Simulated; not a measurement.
# Rh3Cr3As2, r2SCAN: a self-consistent calculation at fixed positions

Program: an electronic-structure code (development build), plane waves with its own PAW datasets. The cell is a crystal's, with a point defect. It was generated, and needn't be a real material.

## Input

Lengths are in Å, energies in eV and positions fractional. Keys for the starting density, mixing and convergence are left out.

```yaml
crystal:
  lattice:
    - [6.312629, -0.006781, -0.077322]
    - [-3.162187, 5.564351, -0.044264]
    - [-0.045032, -0.055766, 3.771891]
  atoms:
    - { symbol: Rh, position: [0.25065, 0.982199, 0.988847] }
    - { symbol: Rh, position: [0.76351, 0.768746, 0.00021] }
    - { symbol: Rh, position: [0.03244, 0.256052, 0.005536] }
    - { symbol: Cr, position: [0.570152, 0.006913, 0.502914] }
    - { symbol: Cr, position: [0.411316, 0.414027, 0.500159] }
    - { symbol: Cr, position: [0.99224, 0.576011, 0.507171] }
    - { symbol: As, position: [0.004748, 0.018215, 0.493968] }
    - { symbol: As, position: [0.35215, 0.686062, 0.013595] }
kpoints:
  mp_grid: { grid: [4, 3, 5], shift: [0.5, 0.0, 0.0] }
magnetization:
  spin_polarized: false
scf:
  occupations: { method: methfessel_paxton, width: 0.0705 }
  lower_state_search: "off"
hamiltonian:
  pseudopotentials: { kind: paw }
  xc: r2scan
basis:
  ecutwfc: 500
```

## Result

- Free energy: -39117.4178 eV per cell, -4889.6772 eV per atom (its zero depends on the PAW datasets)
- Energy extrapolated to zero smearing: -39117.4176 eV per cell
- Valence electrons: 123
- k-points at the start of the run: 30
- Spin: not polarised

Electrons near each atom are the smooth valence density's integral over a sphere (radii in Å: Rh 1.40, Cr 1.40, As 1.40). The spheres may overlap, only waves up to 11 Å⁻¹ are summed, and the values aren't ionic charges.

| Atom | Electrons |
|---|---|
| Rh 1 | 16.52 |
| Rh 2 | 16.45 |
| Rh 3 | 16.52 |
| Cr 4 | 13.03 |
| Cr 5 | 13.01 |
| Cr 6 | 12.89 |
| As 7 | 14.77 |
| As 8 | 14.65 |

Long-wave Fourier components of the smooth valence density, as its integral over the cell times exp(-iG·r), in electrons:

| h k l | d, Å | Re | Im |
|---|---|---|---|
| 0 1 0 | 5.559 | 14.5 | 10.8 |
| 1 -1 0 | 5.495 | 12.2 | 11.5 |
| 1 0 0 | 5.482 | 11.5 | -14.4 |
| 0 0 1 | 3.770 | 5.81 | -0.30 |
| 1 -2 0 | 3.200 | -3.77 | -0.91 |
| 1 1 0 | 3.192 | -5.06 | -6.70 |
| 0 1 -1 | 3.164 | 4.67 | 12.3 |
| 1 0 -1 | 3.159 | 2.63 | -9.68 |
| 2 -1 0 | 3.156 | 4.53 | 4.69 |
| 1 -1 -1 | 3.118 | 1.55 | 9.83 |
| 1 -1 1 | 3.099 | 5.73 | 8.50 |
| 0 1 1 | 3.078 | 4.75 | 13.1 |
| 1 0 1 | 3.056 | 2.33 | -9.39 |
| 0 2 0 | 2.780 | 10.6 | -3.73 |

This state isn't known to be the ground state.
